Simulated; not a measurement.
# SnTl2Cl6, r2SCAN: a self-consistent calculation at fixed positions

Program: an electronic-structure code (development build), plane waves with its own PAW datasets. The cell is strained, with displaced atoms. It was generated, and needn't be a real material.

## Input

Lengths are in Å, energies in eV and positions fractional. Keys for the starting density, mixing and convergence are left out.

```yaml
crystal:
  lattice:
    - [0.151364, 5.121476, 4.96988]
    - [4.800733, 0.118858, 5.002386]
    - [4.949689, 5.302938, -0.030098]
  atoms:
    - { symbol: Sn, position: [0.993076, 0.999846, 0.007195] }
    - { symbol: Tl, position: [0.245404, 0.254701, 0.246857] }
    - { symbol: Tl, position: [0.748731, 0.75119, 0.75142] }
    - { symbol: Cl, position: [0.766665, 0.235163, 0.227696] }
    - { symbol: Cl, position: [0.244986, 0.755268, 0.241469] }
    - { symbol: Cl, position: [0.248048, 0.763901, 0.752698] }
    - { symbol: Cl, position: [0.760911, 0.245199, 0.755615] }
    - { symbol: Cl, position: [0.244059, 0.231953, 0.766278] }
    - { symbol: Cl, position: [0.777482, 0.755101, 0.231997] }
kpoints:
  mp_grid: { grid: [3, 3, 3], shift: [0.5, 0.5, 0.0] }
magnetization:
  spin_polarized: false
scf:
  occupations: { method: fermi_dirac }
  lower_state_search: "off"
hamiltonian:
  pseudopotentials: { kind: paw }
  xc: r2scan
basis:
  ecutwfc: 500
```

## Result

- Free energy: -35467.5339 eV per cell, -3940.8371 eV per atom (its zero depends on the PAW datasets)
- Energy extrapolated to zero smearing: -35467.5339 eV per cell
- Valence electrons: 82
- k-points at the start of the run: 14
- Spin: not polarised

Electrons near each atom are the smooth valence density's integral over a sphere (radii in Å: Sn 1.40, Tl 1.40, Cl 1.28). The spheres may overlap, only waves up to 11 Å⁻¹ are summed, and the values aren't ionic charges.

| Atom | Electrons |
|---|---|
| Sn 1 | 12.54 |
| Tl 2 | 11.09 |
| Tl 3 | 11.09 |
| Cl 4 | 6.36 |
| Cl 5 | 6.23 |
| Cl 6 | 6.27 |
| Cl 7 | 6.23 |
| Cl 8 | 6.25 |
| Cl 9 | 6.30 |

Long-wave Fourier components of the smooth valence density, as its integral over the cell times exp(-iG·r), in electrons:

| h k l | d, Å | Re | Im |
|---|---|---|---|
| 0 0 1 | 5.885 | 14.6 | -0.38 |
| 1 1 1 | 5.840 | 14.2 | -0.02 |
| 0 1 0 | 5.654 | 13.5 | 0.07 |
| 1 0 0 | 5.607 | 14.1 | 0.29 |
| 1 0 1 | 5.145 | 2.01 | -0.91 |
| 1 1 0 | 5.001 | 2.17 | 0.09 |
| 0 1 1 | 4.793 | 2.16 | -0.34 |
| 1 1 2 | 3.618 | 16.9 | -1.08 |
| 0 1 -1 | 3.608 | 16.8 | -0.68 |
| 2 1 1 | 3.564 | 16.7 | 1.55 |
| 1 2 1 | 3.462 | 16.6 | -0.65 |
| 1 0 -1 | 3.459 | 16.6 | 2.27 |
| 1 -1 0 | 3.406 | 16.2 | 0.61 |
| 1 0 2 | 3.139 | 8.29 | -0.41 |

This state isn't known to be the ground state.
